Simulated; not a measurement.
# Mo6Si2, PBE: a self-consistent calculation at fixed positions

Program: an electronic-structure code (development build), plane waves with its own PAW datasets. The cell is strained, with displaced atoms. It was generated, and needn't be a real material.

## Input

Lengths are in Å, energies in eV and positions fractional. Keys for the starting density, mixing and convergence are left out.

```yaml
crystal:
  lattice:
    - [4.906837, 0.005754, 0.005399]
    - [0.005754, 4.905368, -0.022148]
    - [0.005399, -0.022148, 4.917869]
  atoms:
    - { symbol: Mo, position: [0.232547, 0.048391, 0.509831], spin: 2, spin_axis: [0.81506, -0.3791, 0.43814] }
    - { symbol: Mo, position: [0.530237, 0.759035, 0.997941], spin: 2, spin_axis: [-0.10103, 0.54023, -0.83543] }
    - { symbol: Mo, position: [0.736061, 0.97594, 0.417179], spin: 2, spin_axis: [0.80143, 0.10008, 0.58966] }
    - { symbol: Mo, position: [0.482273, 0.248373, 0.974282], spin: 2, spin_axis: [-0.42784, 0.88126, -0.20083] }
    - { symbol: Mo, position: [0.021163, 0.534805, 0.747565], spin: 2, spin_axis: [0.75571, 0.61841, -0.21555] }
    - { symbol: Mo, position: [0.927585, 0.452547, 0.217632], spin: 2, spin_axis: [0.05165, -0.29943, 0.95272] }
    - { symbol: Si, position: [0.02514, 0.013182, 0.059485] }
    - { symbol: Si, position: [0.455352, 0.535071, 0.464244] }
kpoints:
  mp_grid: { grid: [4, 4, 4], shift: [0.0, 0.5, 0.5] }
magnetization:
  noncollinear: true
  spin_orbit: false
scf:
  occupations: { method: fermi_dirac }
hamiltonian:
  pseudopotentials: { kind: paw }
  xc: pbe
basis:
  ecutwfc: 420
```

## Result

- Free energy: -31006.4867 eV per cell, -3875.8108 eV per atom (its zero depends on the PAW datasets)
- Energy extrapolated to zero smearing: -31006.3986 eV per cell
- Valence electrons: 92
- k-points at the start of the run: 64
- Spin: spinor wavefunctions, with every site's spin moment under 0.01 μB

Electrons near each atom are the smooth valence density's integral over a sphere (radii in Å: Mo 1.40, Si 1.40). The spheres may overlap, only waves up to 11 Å⁻¹ are summed, and the values aren't ionic charges.

| Atom | Electrons |
|---|---|
| Mo 1 | 13.02 |
| Mo 2 | 13.12 |
| Mo 3 | 13.22 |
| Mo 4 | 13.05 |
| Mo 5 | 12.92 |
| Mo 6 | 13.22 |
| Si 7 | 4.19 |
| Si 8 | 3.77 |

Long-wave Fourier components of the smooth valence density, as its integral over the cell times exp(-iG·r), in electrons:

| h k l | d, Å | Re | Im |
|---|---|---|---|
| 0 0 1 | 4.918 | 3.31 | -4.20 |
| 1 0 0 | 4.907 | -0.60 | 3.20 |
| 0 1 0 | 4.905 | 0.93 | -2.18 |
| 0 1 -1 | 3.489 | -11.9 | 5.07 |
| 1 0 1 | 3.477 | -3.38 | 2.54 |
| 1 1 0 | 3.473 | -18.9 | -3.22 |
| 1 0 -1 | 3.470 | -23.4 | 3.21 |
| 1 -1 0 | 3.465 | -8.45 | -0.76 |
| 0 1 1 | 3.457 | -16.5 | -3.91 |
| 1 1 -1 | 2.843 | 3.82 | 1.33 |
| 1 -1 1 | 2.843 | 1.79 | -1.00 |
| 1 1 1 | 2.830 | -5.42 | -1.88 |
| 1 -1 -1 | 2.822 | -7.63 | 0.35 |
| 0 0 2 | 2.459 | 10.1 | 3.80 |

This state isn't known to be the ground state.
